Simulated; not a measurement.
# Hg2Tb, a composed functional: a self-consistent calculation at fixed positions

Program: an electronic-structure code (development build), plane waves with its own PAW datasets. The cell is a known structure type with other elements put in, at an estimated volume. It was generated, and needn't be a real material.

## Input

Lengths are in Å, energies in eV and positions fractional. Keys for the starting density, mixing and convergence are left out.

```yaml
crystal:
  lattice:
    - [4.22683867, 0.0, 0.0]
    - [-2.11341983, 3.66055227, 0.0]
    - [0.0, 0.0, 4.55706028]
  atoms:
    - { symbol: Hg, position: [0.3333, 0.6667, 0.5] }
    - { symbol: Hg, position: [0.6666, 0.3333, 0.5] }
    - { symbol: Tb, position: [0.0, 0.0, 0.0] }
kpoints:
  mp_grid: { grid: [5, 5, 4], shift: [0.0, 0.0, 0.0] }
magnetization:
  spin_polarized: false
scf:
  occupations: { method: fermi_dirac }
  lower_state_search: "off"
hamiltonian:
  pseudopotentials: { kind: paw }
  xc: { exchange: { rpw86: 0.7, slater: 0.3 }, correlation: lda }
basis:
  ecutwfc: 420
```

## Result

- Free energy: -37670.2400 eV per cell, -12556.7467 eV per atom (its zero depends on the PAW datasets)
- Energy extrapolated to zero smearing: -37669.8088 eV per cell
- Valence electrons: 59
- k-points at the start of the run: 27
- Spin: not polarised

Electrons near each atom are the smooth valence density's integral over a sphere (radii in Å: Hg 1.40, Tb 1.40). The spheres may overlap, only waves up to 11 Å⁻¹ are summed, and the values aren't ionic charges.

| Atom | Electrons |
|---|---|
| Hg 1 | 19.15 |
| Hg 2 | 19.15 |
| Tb 3 | 16.85 |

Long-wave Fourier components of the smooth valence density, as its integral over the cell times exp(-iG·r), in electrons:

| h k l | d, Å | Re | Im |
|---|---|---|---|
| 0 0 1 | 4.557 | -17.3 | 0.00 |
| 0 1 0 | 3.661 | -1.10 | 0.00 |
| 1 -1 0 | 3.661 | -1.11 | 0.00 |
| 1 0 0 | 3.661 | -1.11 | 0.00 |
| 0 1 1 | 2.854 | 23.2 | 0.00 |
| 0 1 -1 | 2.854 | 23.2 | 0.00 |
| 1 0 1 | 2.854 | 23.2 | 0.00 |
| 1 0 -1 | 2.854 | 23.2 | 0.00 |
| 1 -1 1 | 2.854 | 23.2 | 0.00 |
| 1 -1 -1 | 2.854 | 23.2 | 0.00 |
| 0 0 2 | 2.279 | 27.7 | 0.00 |
| 1 1 0 | 2.113 | 25.2 | 0.01 |
| 1 -2 0 | 2.113 | 25.2 | 0.01 |
| 2 -1 0 | 2.113 | 25.2 | 0.01 |

A later search on this cell and these settings reached a state 13 meV per atom lower, so the state above isn't the ground state.
